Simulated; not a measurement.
# Si2CeCo2, PBE with spin-orbit coupling: a self-consistent calculation at fixed positions

Program: an electronic-structure code (development build), plane waves with its own PAW datasets. The cell is strained, with displaced atoms. It was generated, and needn't be a real material.

## Input

Lengths are in Å, energies in eV and positions fractional. Keys for the starting density, mixing and convergence are left out.

```yaml
crystal:
  lattice:
    - [-0.025048, 4.11808, -0.013383]
    - [3.864478, -0.025048, 0.016631]
    - [1.899178, 2.063042, -4.960807]
  atoms:
    - { symbol: Si, position: [0.380316, 0.388558, 0.251552] }
    - { symbol: Si, position: [0.624031, 0.636531, 0.753146] }
    - { symbol: Ce, position: [0.005662, 0.004592, 0.994762] }
    - { symbol: Co, position: [0.738846, 0.241615, 0.508278] }
    - { symbol: Co, position: [0.249509, 0.751139, 0.503205] }
kpoints:
  mp_grid: { grid: [5, 5, 4], shift: [0.5, 0.0, 0.0] }
magnetization:
  noncollinear: true
  spin_orbit: true
scf:
  occupations: { method: fermi_dirac, width: 0.0659 }
hamiltonian:
  pseudopotentials: { kind: paw_fr }
  xc: pbe
basis:
  ecutwfc: 420
```

## Result

- Free energy: -18109.5588 eV per cell, -3621.9118 eV per atom (its zero depends on the PAW datasets)
- Energy extrapolated to zero smearing: -18109.5128 eV per cell
- Valence electrons: 54
- k-points at the start of the run: 51
- Spin: spinor wavefunctions, with every site's spin moment under 0.01 μB

Electrons near each atom are the smooth valence density's integral over a sphere (radii in Å: Si 1.40, Ce 1.40, Co 1.39). The spheres may overlap, only waves up to 11 Å⁻¹ are summed, and the values aren't ionic charges.

| Atom | Electrons |
|---|---|
| Si 1 | 3.70 |
| Si 2 | 3.76 |
| Ce 3 | 9.37 |
| Co 4 | 16.90 |
| Co 5 | 16.90 |

Long-wave Fourier components of the smooth valence density, as its integral over the cell times exp(-iG·r), in electrons:

| h k l | d, Å | Re | Im |
|---|---|---|---|
| 0 0 1 | 4.962 | -22.0 | 1.37 |
| 1 0 1 | 3.812 | 4.34 | 0.06 |
| 1 0 0 | 3.795 | 2.79 | -0.22 |
| 0 1 0 | 3.611 | 4.46 | 0.05 |
| 0 1 1 | 3.591 | 3.25 | 0.26 |
| 1 -1 0 | 2.836 | -18.7 | -0.23 |
| 1 1 1 | 2.800 | -18.6 | -0.90 |
| 1 0 2 | 2.587 | 4.28 | 0.06 |
| 1 0 -1 | 2.571 | 5.34 | -0.14 |
| 0 1 -1 | 2.523 | 2.89 | -0.32 |
| 0 1 2 | 2.503 | 3.79 | 0.02 |
| 0 0 2 | 2.481 | 24.3 | -1.39 |
| 1 -1 1 | 2.473 | 25.4 | -0.43 |
| 1 -1 -1 | 2.451 | 25.2 | 0.99 |

This state isn't known to be the ground state. An open f shell has many self-consistent states, and a run often ends in a higher one.
